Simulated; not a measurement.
# Os2Al6, PBE with spin-orbit coupling: a self-consistent calculation at fixed positions

Program: an electronic-structure code (development build), plane waves with its own PAW datasets. The cell is a known structure type with other elements put in, at an estimated volume. It was generated, and needn't be a real material.

## Input

Lengths are in Å, energies in eV and positions fractional. Keys for the starting density, mixing and convergence are left out.

```yaml
crystal:
  lattice:
    - [4.961414, 0.0, 0.0]
    - [0.0, 4.961414, 0.0]
    - [0.0, 0.0, 4.961414]
  atoms:
    - { symbol: Os, position: [0.0, 0.0, 0.0] }
    - { symbol: Os, position: [0.5, 0.5, 0.5] }
    - { symbol: Al, position: [0.25, 0.0, 0.5] }
    - { symbol: Al, position: [0.5, 0.75, 0.0] }
    - { symbol: Al, position: [0.75, 0.0, 0.5] }
    - { symbol: Al, position: [0.5, 0.25, 0.0] }
    - { symbol: Al, position: [0.0, 0.5, 0.75] }
    - { symbol: Al, position: [0.0, 0.5, 0.25] }
kpoints:
  mp_grid: { grid: [4, 4, 4], shift: [0.0, 0.0, 0.0] }
magnetization:
  noncollinear: true
  spin_orbit: true
scf:
  occupations: { method: fermi_dirac }
hamiltonian:
  pseudopotentials: { kind: paw_fr }
  xc: pbe
basis:
  ecutwfc: 420
```

## Result

- Free energy: -26055.3668 eV per cell, -3256.9209 eV per atom (its zero depends on the PAW datasets)
- Energy extrapolated to zero smearing: -26055.2892 eV per cell
- Valence electrons: 50
- k-points at the start of the run: 10
- Spin: spinor wavefunctions, with every site's spin moment under 0.01 μB

Electrons near each atom are the smooth valence density's integral over a sphere (radii in Å: Os 1.40, Al 1.40). The spheres may overlap, only waves up to 11 Å⁻¹ are summed, and the values aren't ionic charges.

| Atom | Electrons |
|---|---|
| Os 1 | 14.87 |
| Os 2 | 14.87 |
| Al 3 | 2.34 |
| Al 4 | 2.34 |
| Al 5 | 2.34 |
| Al 6 | 2.34 |
| Al 7 | 2.34 |
| Al 8 | 2.34 |

Long-wave Fourier components of the smooth valence density, as its integral over the cell times exp(-iG·r), in electrons:

| h k l | d, Å | Re | Im |
|---|---|---|---|
| 0 1 1 | 3.508 | 19.3 | 0.00 |
| 0 1 -1 | 3.508 | 19.3 | 0.00 |
| 1 0 1 | 3.508 | 19.3 | 0.00 |
| 1 0 -1 | 3.508 | 19.3 | 0.00 |
| 1 1 0 | 3.508 | 19.3 | 0.00 |
| 1 -1 0 | 3.508 | 19.3 | 0.00 |
| 0 0 2 | 2.481 | 14.7 | 0.00 |
| 0 2 0 | 2.481 | 14.7 | 0.00 |
| 2 0 0 | 2.481 | 14.7 | 0.00 |
| 0 1 2 | 2.219 | -0.11 | 0.00 |
| 0 1 -2 | 2.219 | -0.11 | 0.00 |
| 0 2 1 | 2.219 | 0.11 | 0.00 |
| 0 2 -1 | 2.219 | 0.11 | 0.00 |
| 1 0 2 | 2.219 | 0.11 | 0.00 |

This state isn't known to be the ground state.
